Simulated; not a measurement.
# Ni4Th2, r2SCAN +U: a self-consistent calculation at fixed positions

Program: an electronic-structure code (development build), plane waves with its own PAW datasets. The cell is a known structure type with other elements put in, at an estimated volume. It was generated, and needn't be a real material.

## Input

Lengths are in Å, energies in eV and positions fractional. Keys for the starting density, mixing and convergence are left out.

```yaml
crystal:
  lattice:
    - [0.0, 3.794763, 3.794763]
    - [3.794763, 0.0, 3.794763]
    - [3.794763, 3.794763, 0.0]
  atoms:
    - { symbol: Ni, position: [0.625, 0.625, 0.625] }
    - { symbol: Ni, position: [0.125, 0.625, 0.625] }
    - { symbol: Ni, position: [0.625, 0.625, 0.125] }
    - { symbol: Ni, position: [0.625, 0.125, 0.625] }
    - { symbol: Th, position: [0.0, 0.0, 0.0] }
    - { symbol: Th, position: [0.25, 0.25, 0.25] }
kpoints:
  mp_grid: { grid: [4, 4, 4], shift: [0.0, 0.0, 0.0] }
magnetization:
  spin_polarized: false
scf:
  occupations: { method: gaussian, width: 0.0862 }
  lower_state_search: "off"
hamiltonian:
  pseudopotentials: { kind: paw }
  xc: r2scan
  hubbard:
    projectors: all-electron-ortho-atomic
    sites: [{ species: Ni, l: d, u_eff: 2.14 }]
basis:
  ecutwfc: 500
```

## Result

- Free energy: -49867.0693 eV per cell, -8311.1782 eV per atom (its zero depends on the PAW datasets)
- Energy extrapolated to zero smearing: -49867.0541 eV per cell
- Valence electrons: 96
- k-points at the start of the run: 8
- Spin: not polarised

Electrons near each atom are the smooth valence density's integral over a sphere (radii in Å: Ni 1.38, Th 1.40). The spheres may overlap, only waves up to 11 Å⁻¹ are summed, and the values aren't ionic charges.

| Atom | Electrons |
|---|---|
| Ni 1 | 17.62 |
| Ni 2 | 17.62 |
| Ni 3 | 17.62 |
| Ni 4 | 17.62 |
| Th 5 | 8.68 |
| Th 6 | 8.68 |

Eigenvalues of the Hubbard occupation matrices (for one spin):

- Ni 1 3d: 0.85 0.85 0.91 0.91 0.91
- Ni 2 3d: 0.85 0.85 0.91 0.91 0.91
- Ni 3 3d: 0.85 0.85 0.91 0.91 0.91
- Ni 4 3d: 0.85 0.85 0.91 0.91 0.91

Long-wave Fourier components of the smooth valence density, as the integral over the cell of the density times exp(-iG·r), in electrons:

| h k l | d, Å | Re | Im |
|---|---|---|---|
| 0 0 1 | 4.382 | -15.5 | 15.5 |
| 0 1 0 | 4.382 | -15.5 | 15.5 |
| 1 0 0 | 4.382 | -15.5 | 15.5 |
| 1 1 1 | 4.382 | -15.5 | -15.5 |
| 0 1 -1 | 2.683 | 5.76 | 0.00 |
| 1 0 -1 | 2.683 | 5.76 | 0.00 |
| 1 1 2 | 2.683 | 5.76 | 0.00 |
| 1 2 1 | 2.683 | 5.76 | 0.00 |
| 1 -1 0 | 2.683 | 5.76 | 0.00 |
| 2 1 1 | 2.683 | 5.76 | 0.00 |
| 0 1 2 | 2.288 | 18.3 | 18.3 |
| 0 2 1 | 2.288 | 18.3 | 18.3 |
| 1 0 2 | 2.288 | 18.3 | 18.3 |
| 1 1 -1 | 2.288 | 18.3 | -18.3 |

This state isn't known to be the ground state. Spin polarisation was switched off, and a magnetic state may lie much lower.
